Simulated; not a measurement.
# Pt4F8, r2SCAN: a self-consistent calculation at fixed positions

Program: an electronic-structure code (development build), plane waves with its own PAW datasets. The cell is disordered. It was generated, and needn't be a real material.

## Input

Lengths are in Å, energies in eV and positions fractional. Keys for the starting density, mixing and convergence are left out.

```yaml
crystal:
  lattice:
    - [5.068495, 0.798761, 0.233838]
    - [0.581195, 5.605992, 0.602512]
    - [-0.923364, -0.629317, 5.850171]
  atoms:
    - { symbol: Pt, position: [0.232873, 0.866721, 0.400349] }
    - { symbol: Pt, position: [0.714885, 0.284847, 0.268911] }
    - { symbol: Pt, position: [0.757168, 0.774191, 0.06194] }
    - { symbol: Pt, position: [0.188642, 0.131386, 0.942935] }
    - { symbol: F, position: [0.231103, 0.63721, 0.864473] }
    - { symbol: F, position: [0.554896, 0.995484, 0.695077] }
    - { symbol: F, position: [0.848372, 0.485582, 0.741544] }
    - { symbol: F, position: [0.457367, 0.493977, 0.640769] }
    - { symbol: F, position: [0.227958, 0.505389, 0.156616] }
    - { symbol: F, position: [0.937355, 0.875324, 0.704289] }
    - { symbol: F, position: [0.683347, 0.249636, 0.847628] }
    - { symbol: F, position: [0.072086, 0.489258, 0.429091] }
kpoints:
  mp_grid: { grid: [4, 4, 3], shift: [0.5, 0.0, 0.5] }
magnetization:
  spin_polarized: false
scf:
  occupations: { method: fermi_dirac }
  lower_state_search: "off"
hamiltonian:
  pseudopotentials: { kind: paw }
  xc: r2scan
total_charge: -1
basis:
  ecutwfc: 500
```

## Result

- Free energy: -56585.8076 eV per cell, -4715.4840 eV per atom (its zero depends on the PAW datasets)
- Energy extrapolated to zero smearing: -56585.4670 eV per cell
- Valence electrons: 129
- k-points at the start of the run: 24
- Spin: not polarised

Electrons near each atom are the smooth valence density's integral over a sphere (radii in Å: Pt 1.40, F 0.96). The spheres may overlap, only waves up to 11 Å⁻¹ are summed, and the values aren't ionic charges.

| Atom | Electrons |
|---|---|
| Pt 1 | 16.41 |
| Pt 2 | 16.43 |
| Pt 3 | 16.44 |
| Pt 4 | 16.40 |
| F 5 | 6.55 |
| F 6 | 6.59 |
| F 7 | 6.57 |
| F 8 | 6.54 |
| F 9 | 6.59 |
| F 10 | 6.58 |
| F 11 | 6.58 |
| F 12 | 6.58 |

Long-wave Fourier components of the smooth valence density, as its integral over the cell times exp(-iG·r), in electrons:

| h k l | d, Å | Re | Im |
|---|---|---|---|
| 0 0 1 | 5.909 | 11.6 | 1.13 |
| 0 1 0 | 5.473 | 0.42 | 2.47 |
| 1 0 0 | 4.921 | 6.75 | -0.65 |
| 1 1 0 | 4.249 | 8.16 | 1.91 |
| 0 1 1 | 4.050 | 3.21 | -0.87 |
| 1 0 -1 | 4.037 | 2.26 | 9.63 |
| 0 1 -1 | 3.981 | 4.68 | -8.05 |
| 1 1 -1 | 3.616 | -15.6 | 7.02 |
| 1 0 1 | 3.569 | 2.53 | 4.94 |
| 1 1 1 | 3.305 | -18.3 | -6.39 |
| 1 -1 0 | 3.262 | -9.66 | -10.2 |
| 1 -1 -1 | 2.975 | 20.2 | -4.15 |
| 0 0 2 | 2.954 | -7.68 | 9.35 |
| 1 -1 1 | 2.750 | 20.5 | 13.2 |

This state isn't known to be the ground state.
